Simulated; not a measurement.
# AgO2Ni, r2SCAN with spin-orbit coupling: a self-consistent calculation at fixed positions

Program: an electronic-structure code (development build), plane waves with its own PAW datasets. The cell is a known structure type with other elements put in, at an estimated volume. It was generated, and needn't be a real material.

## Input

Lengths are in Å, energies in eV and positions fractional. Keys for the starting density, mixing and convergence are left out.

```yaml
crystal:
  lattice:
    - [3.001357, 0.0, 0.0]
    - [-1.500679, 2.599254, 0.0]
    - [-1.500679, 0.866415, 6.119713]
  atoms:
    - { symbol: Ag, position: [0.0, 0.0, 0.0] }
    - { symbol: O, position: [0.1112, 0.8888, 0.3336] }
    - { symbol: O, position: [0.8888, 0.1112, 0.6664] }
    - { symbol: Ni, position: [0.5, 0.5, 0.5] }
kpoints:
  mp_grid: { grid: [7, 7, 3], shift: [0.0, 0.0, 0.0] }
magnetization:
  noncollinear: true
  spin_orbit: true
scf:
  occupations: { method: fermi_dirac, width: 0.0115 }
hamiltonian:
  pseudopotentials: { kind: paw_fr }
  xc: r2scan
basis:
  ecutwfc: 500
```

## Result

- Free energy: -14574.6277 eV per cell, -3643.6569 eV per atom (its zero depends on the PAW datasets)
- Energy extrapolated to zero smearing: -14574.6271 eV per cell
- Valence electrons: 49
- k-points at the start of the run: 44
- Spin: spinor wavefunctions, with every site's spin moment under 0.01 μB

Electrons near each atom are the smooth valence density's integral over a sphere (radii in Å: Ag 1.40, O 0.95, Ni 1.38). The spheres may overlap, only waves up to 11 Å⁻¹ are summed, and the values aren't ionic charges.

| Atom | Electrons |
|---|---|
| Ag 1 | 18.18 |
| O 2 | 5.63 |
| O 3 | 5.63 |
| Ni 4 | 17.95 |

Long-wave Fourier components of the smooth valence density, as its integral over the cell times exp(-iG·r), in electrons:

| h k l | d, Å | Re | Im |
|---|---|---|---|
| 0 0 1 | 6.120 | -5.18 | 0.00 |
| 0 0 2 | 3.060 | 21.9 | 0.00 |
| 0 1 0 | 2.574 | 4.71 | 0.00 |
| 1 0 0 | 2.574 | 4.71 | 0.00 |
| 1 -1 -1 | 2.574 | 4.71 | 0.00 |
| 0 1 1 | 2.501 | 24.4 | 0.00 |
| 1 0 -1 | 2.501 | 24.4 | 0.00 |
| 1 -1 0 | 2.501 | 24.4 | 0.00 |
| 0 1 -1 | 2.262 | 14.7 | 0.00 |
| 1 0 1 | 2.262 | 14.7 | 0.00 |
| 1 -1 -2 | 2.262 | 14.7 | 0.00 |
| 0 1 2 | 2.122 | -7.93 | 0.00 |
| 1 0 -2 | 2.122 | -7.93 | 0.00 |
| 1 -1 1 | 2.122 | -7.93 | 0.00 |

A later search on this cell and these settings reached a state 99 meV per atom lower, so the state above isn't the ground state.
